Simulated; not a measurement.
# Mn2F4, PBE +U with spin-orbit coupling: a self-consistent calculation at fixed positions

Program: an electronic-structure code (development build), plane waves with its own PAW datasets. The cell is a known structure type with other elements put in, at an estimated volume. It was generated, and needn't be a real material.

## Input

Lengths are in Å, energies in eV and positions fractional. Keys for the starting density, mixing and convergence are left out.

```yaml
crystal:
  lattice:
    - [4.788564, 0.0, 0.0]
    - [0.0, 4.788564, 0.0]
    - [0.0, 0.0, 3.17583]
  atoms:
    - { symbol: Mn, position: [0.0, 0.0, 0.0], spin: 4.5, spin_axis: [0.0, 0.0, 1.0] }
    - { symbol: Mn, position: [0.5, 0.5, 0.5], spin: -4.5, spin_axis: [0.0, 0.0, 1.0] }
    - { symbol: F, position: [0.3012, 0.3012, 0.0] }
    - { symbol: F, position: [0.1988, 0.8012, 0.5] }
    - { symbol: F, position: [0.6988, 0.6988, 0.0] }
    - { symbol: F, position: [0.8012, 0.1988, 0.5] }
kpoints:
  mp_grid: { grid: [4, 4, 6], shift: [0.0, 0.0, 0.0] }
magnetization:
  noncollinear: true
  spin_orbit: true
scf:
  occupations: { method: fermi_dirac }
hamiltonian:
  pseudopotentials: { kind: paw_fr }
  xc: pbe
  hubbard:
    projectors: all-electron-ortho-atomic
    sites: [{ species: Mn, l: d, u_eff: 1.91 }]
basis:
  ecutwfc: 420
```

## Result

- Free energy: -11033.5618 eV per cell, -1838.9270 eV per atom (its zero depends on the PAW datasets)
- Energy extrapolated to zero smearing: -11033.5618 eV per cell
- Valence electrons: 58
- k-points at the start of the run: 24
- Spin: spinor wavefunctions
- Total spin moment of the cell: about (0.0, 0.0, 0.0) μB

Electrons near each atom are the smooth valence density's integral over a sphere (radii in Å: Mn 1.40, F 0.96). The spheres may overlap, only waves up to 11 Å⁻¹ are summed, and the values aren't ionic charges. The spin moments are the program's own, under a smooth weight round each atom that overlaps its neighbours', so an atom can show some of a neighbour's spin and they needn't add up to the total.

| Atom | Electrons | Spin moment (x, y, z), μB |
|---|---|---|
| Mn 1 | 14.36 | 0.00, 0.00, 4.28 |
| Mn 2 | 14.36 | 0.00, 0.00, -4.28 |
| F 3 | 6.77 | 0.00, 0.00, -0.14 |
| F 4 | 6.77 | 0.00, 0.00, 0.14 |
| F 5 | 6.77 | 0.00, 0.00, -0.14 |
| F 6 | 6.77 | 0.00, 0.00, 0.14 |

Eigenvalues of the Hubbard occupation matrices (spin and orbital together):

- Mn 1 3d: 0.03 0.03 0.04 0.09 0.09 0.99 0.99 1.00 1.00 1.00
- Mn 2 3d: 0.03 0.03 0.04 0.09 0.09 0.99 0.99 1.00 1.00 1.00

Long-wave Fourier components of the smooth valence density, as its integral over the cell times exp(-iG·r), in electrons:

| h k l | d, Å | Re | Im |
|---|---|---|---|
| 1 1 0 | 3.386 | 24.3 | 0.00 |
| 1 -1 0 | 3.386 | 24.3 | 0.00 |
| 0 1 1 | 2.647 | 12.7 | 0.00 |
| 0 1 -1 | 2.647 | 12.7 | 0.00 |
| 1 0 1 | 2.647 | 12.7 | 0.00 |
| 1 0 -1 | 2.647 | 12.7 | 0.00 |
| 0 2 0 | 2.394 | 2.75 | 0.00 |
| 2 0 0 | 2.394 | 2.75 | 0.00 |
| 1 1 1 | 2.316 | -16.7 | 0.00 |
| 1 1 -1 | 2.316 | -16.7 | 0.00 |
| 1 -1 1 | 2.316 | 16.7 | 0.00 |
| 1 -1 -1 | 2.316 | 16.7 | 0.00 |
| 1 2 0 | 2.142 | 9.79 | 0.00 |
| 1 -2 0 | 2.142 | -9.79 | 0.00 |

This state isn't known to be the ground state.
